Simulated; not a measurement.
# Dy2Cl4, PBE: a self-consistent calculation at fixed positions

Program: an electronic-structure code (development build), plane waves with its own PAW datasets. The cell is a known structure type with other elements put in, at an estimated volume. It was generated, and needn't be a real material.

## Input

Lengths are in Å, energies in eV and positions fractional. Keys for the starting density, mixing and convergence are left out.

```yaml
crystal:
  lattice:
    - [3.36126846, 3.36126846, 0.0]
    - [-3.36126846, 3.36126846, 0.0]
    - [0.0, 0.0, 6.72253692]
  atoms:
    - { symbol: Dy, position: [0.0, 0.0, 0.0], spin: 4.0 }
    - { symbol: Dy, position: [0.5, 0.5, 0.5], spin: 4.0 }
    - { symbol: Cl, position: [0.5, 0.0, 0.25] }
    - { symbol: Cl, position: [0.0, 0.5, 0.75] }
    - { symbol: Cl, position: [0.5, 0.0, 0.75] }
    - { symbol: Cl, position: [0.0, 0.5, 0.25] }
kpoints:
  mp_grid: { grid: [4, 4, 3], shift: [0.5, 0.5, 0.0] }
magnetization:
  spin_polarized: true
scf:
  occupations: { method: gaussian, width: 0.0149 }
hamiltonian:
  pseudopotentials: { kind: paw }
  xc: pbe
basis:
  ecutwfc: 420
```

## Result

- Free energy: -25541.5518 eV per cell, -4256.9253 eV per atom (its zero depends on the PAW datasets)
- Energy extrapolated to zero smearing: -25541.5511 eV per cell
- Valence electrons: 68
- k-points at the start of the run: 24 (the crystal's symmetry wasn't imposed)
- Spin: collinear
- Total spin moment of the cell: about 8.2 μB

Electrons near each atom are the smooth valence density's integral over a sphere (radii in Å: Dy 1.40, Cl 1.28). The spheres may overlap, only waves up to 11 Å⁻¹ are summed, and the values aren't ionic charges. The spin moments are the program's own, from other spheres that don't overlap.

| Atom | Electrons | Spin moment, μB |
|---|---|---|
| Dy 1 | 17.85 | 4.08 |
| Dy 2 | 17.85 | 4.08 |
| Cl 3 | 6.28 | -0.01 |
| Cl 4 | 6.28 | -0.01 |
| Cl 5 | 6.28 | -0.01 |
| Cl 6 | 6.28 | -0.01 |

Long-wave Fourier components of the smooth valence density, as the integral over the cell of the density times exp(-iG·r), in electrons:

| h k l | d, Å | Re | Im |
|---|---|---|---|
| 0 1 1 | 3.881 | 29.6 | 0.00 |
| 0 1 -1 | 3.881 | 29.6 | 0.00 |
| 1 0 1 | 3.881 | 29.6 | 0.00 |
| 1 0 -1 | 3.881 | 29.6 | 0.00 |
| 0 0 2 | 3.361 | 11.0 | 0.00 |
| 1 1 0 | 3.361 | 11.0 | 0.00 |
| 1 -1 0 | 3.361 | 11.0 | 0.00 |
| 0 2 0 | 2.377 | 30.5 | 0.00 |
| 1 1 2 | 2.377 | 30.5 | 0.00 |
| 1 1 -2 | 2.377 | 30.5 | 0.00 |
| 1 -1 2 | 2.377 | 30.5 | 0.00 |
| 1 -1 -2 | 2.377 | 30.5 | 0.00 |
| 2 0 0 | 2.377 | 30.5 | 0.00 |
| 0 1 3 | 2.027 | 17.9 | 0.00 |

This state isn't known to be the ground state. An open f shell has many self-consistent states, and a run often ends in a higher one.
